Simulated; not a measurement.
# B8Tb2Li2, PBE: a self-consistent calculation at fixed positions

Program: an electronic-structure code (development build), plane waves with its own PAW datasets. The cell is a known structure type with other elements put in, at an estimated volume. It was generated, and needn't be a real material.

## Input

Lengths are in Å, energies in eV and positions fractional. Keys for the starting density, mixing and convergence are left out.

```yaml
crystal:
  lattice:
    - [3.62643856, 0.0, 5.77266339]
    - [-1.81321878, 3.14058931, 0.0]
    - [3.62643856, 0.0, -5.77266339]
  atoms:
    - { symbol: B, position: [0.444595, 0.3333, 0.222105] }
    - { symbol: B, position: [0.944595, 0.3333, 0.722105] }
    - { symbol: B, position: [0.222055, 0.3333, 0.444545] }
    - { symbol: B, position: [0.722055, 0.3333, 0.944545] }
    - { symbol: B, position: [0.320845, 0.6667, 0.012455] }
    - { symbol: B, position: [0.820845, 0.6667, 0.512455] }
    - { symbol: B, position: [0.012505, 0.6667, 0.320895] }
    - { symbol: B, position: [0.512505, 0.6667, 0.820895] }
    - { symbol: Tb, position: [0.0, 0.0, 0.0] }
    - { symbol: Tb, position: [0.5, 0.0, 0.5] }
    - { symbol: Li, position: [0.25, 0.0, 0.75] }
    - { symbol: Li, position: [0.75, 0.0, 0.25] }
kpoints:
  mp_grid: { grid: [3, 6, 3], shift: [0.0, 0.5, 0.0] }
magnetization:
  spin_polarized: true
scf:
  occupations: { method: fermi_dirac }
hamiltonian:
  pseudopotentials: { kind: paw }
  xc: pbe
basis:
  ecutwfc: 420
```

## Result

- Free energy: -21542.4073 eV per cell, -1795.2006 eV per atom (its zero depends on the PAW datasets)
- Energy extrapolated to zero smearing: -21542.2503 eV per cell
- Valence electrons: 68
- k-points at the start of the run: 27
- Spin: collinear
- Total spin moment of the cell: about 11.9 μB

Electrons near each atom are the smooth valence density's integral over a sphere (radii in Å: B 1.15, Tb 1.40, Li 1.40). The spheres may overlap, only waves up to 11 Å⁻¹ are summed, and the values aren't ionic charges. The spin moments are the program's own, from other spheres that don't overlap.

| Atom | Electrons | Spin moment, μB |
|---|---|---|
| B 1 | 2.65 | -0.02 |
| B 2 | 2.65 | -0.02 |
| B 3 | 2.65 | -0.02 |
| B 4 | 2.65 | -0.02 |
| B 5 | 2.56 | 0.00 |
| B 6 | 2.56 | 0.00 |
| B 7 | 2.56 | 0.00 |
| B 8 | 2.56 | 0.00 |
| Tb 9 | 17.16 | 5.91 |
| Tb 10 | 17.16 | 5.91 |
| Li 11 | 3.19 | 0.00 |
| Li 12 | 3.19 | 0.00 |

Long-wave Fourier components of the smooth valence density, as its integral over the cell times exp(-iG·r), in electrons:

| h k l | d, Å | Re | Im |
|---|---|---|---|
| 1 0 -1 | 5.773 | 25.6 | 0.00 |
| 0 1 0 | 3.141 | 21.9 | 0.00 |
| 1 0 1 | 3.141 | 21.9 | 0.00 |
| 1 -1 1 | 3.141 | 21.9 | 0.00 |
| 2 0 -2 | 2.886 | 17.6 | 0.00 |
| 1 1 -1 | 2.759 | 18.3 | -2.29 |
| 1 -1 -1 | 2.759 | 18.3 | 2.29 |
| 0 0 2 | 2.759 | 18.3 | 2.29 |
| 2 0 0 | 2.759 | 18.3 | 2.29 |
| 0 1 -2 | 2.759 | 18.3 | 2.29 |
| 2 -1 0 | 2.759 | 18.3 | -2.29 |
| 2 1 -2 | 2.125 | 21.3 | 0.35 |
| 2 -1 -2 | 2.125 | 21.3 | -0.35 |
| 3 0 -1 | 2.125 | 21.3 | -0.35 |

This state isn't known to be the ground state. An open f shell has many self-consistent states, and a run often ends in a higher one.
